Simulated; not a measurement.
# MnS, a composed functional: a self-consistent calculation at fixed positions

Program: an electronic-structure code (development build), plane waves with its own PAW datasets. The cell is a known structure type with other elements put in, at an estimated volume. It was generated, and needn't be a real material.

## Input

Lengths are in Å, energies in eV and positions fractional. Keys for the starting density, mixing and convergence are left out.

```yaml
crystal:
  lattice:
    - [0.0, 2.766301, 2.766301]
    - [2.766301, 0.0, 2.766301]
    - [2.766301, 2.766301, 0.0]
  atoms:
    - { symbol: Mn, position: [0.0, 0.0, 0.0], spin: 4.5 }
    - { symbol: S, position: [0.25, 0.25, 0.25] }
kpoints:
  mp_grid: { grid: [6, 6, 6], shift: [0, 0, 0] }
magnetization:
  spin_polarized: true
scf:
  occupations: { method: fermi_dirac }
hamiltonian:
  pseudopotentials: { kind: paw }
  xc:
    exchange: pbe
    correlation: pbe
    exx: [{ coeff: 0.338, omega: 0.625 }, { coeff: 0.033 }]
basis:
  ecutwfc: 420
```

## Result

- Free energy: -4802.9389 eV per cell, -2401.4695 eV per atom (its zero depends on the PAW datasets)
- Energy extrapolated to zero smearing: -4802.9389 eV per cell
- Valence electrons: 21
- k-points at the start of the run: 16
- Spin: collinear
- Total spin moment of the cell: about 5.0 μB

Electrons near each atom are the smooth valence density's integral over a sphere (radii in Å: Mn 1.40, S 1.32). The spheres may overlap, only waves up to 11 Å⁻¹ are summed, and the values aren't ionic charges. The spin moments are the program's own, from other spheres that don't overlap.

| Atom | Electrons | Spin moment, μB |
|---|---|---|
| Mn 1 | 14.12 | 4.35 |
| S 2 | 5.57 | 0.08 |

Long-wave Fourier components of the smooth valence density, as its integral over the cell times exp(-iG·r), in electrons:

| h k l | d, Å | Re | Im |
|---|---|---|---|
| 0 1 0 | 3.194 | 10.7 | -3.01 |
| 1 0 0 | 3.194 | 10.7 | -3.01 |
| 1 1 1 | 3.194 | 10.7 | 3.01 |
| 0 0 1 | 3.194 | 10.7 | -3.01 |
| 0 1 1 | 2.766 | 7.55 | 0.00 |
| 1 0 1 | 2.766 | 7.55 | 0.00 |
| 1 1 0 | 2.766 | 7.55 | 0.00 |
| 1 -1 0 | 1.956 | 8.12 | 0.00 |
| 0 1 -1 | 1.956 | 8.12 | 0.00 |
| 1 0 -1 | 1.956 | 8.12 | 0.00 |
| 1 1 2 | 1.956 | 8.12 | 0.00 |
| 1 2 1 | 1.956 | 8.12 | 0.00 |
| 2 1 1 | 1.956 | 8.12 | 0.00 |
| 0 2 1 | 1.668 | 6.15 | 0.15 |

This state isn't known to be the ground state.
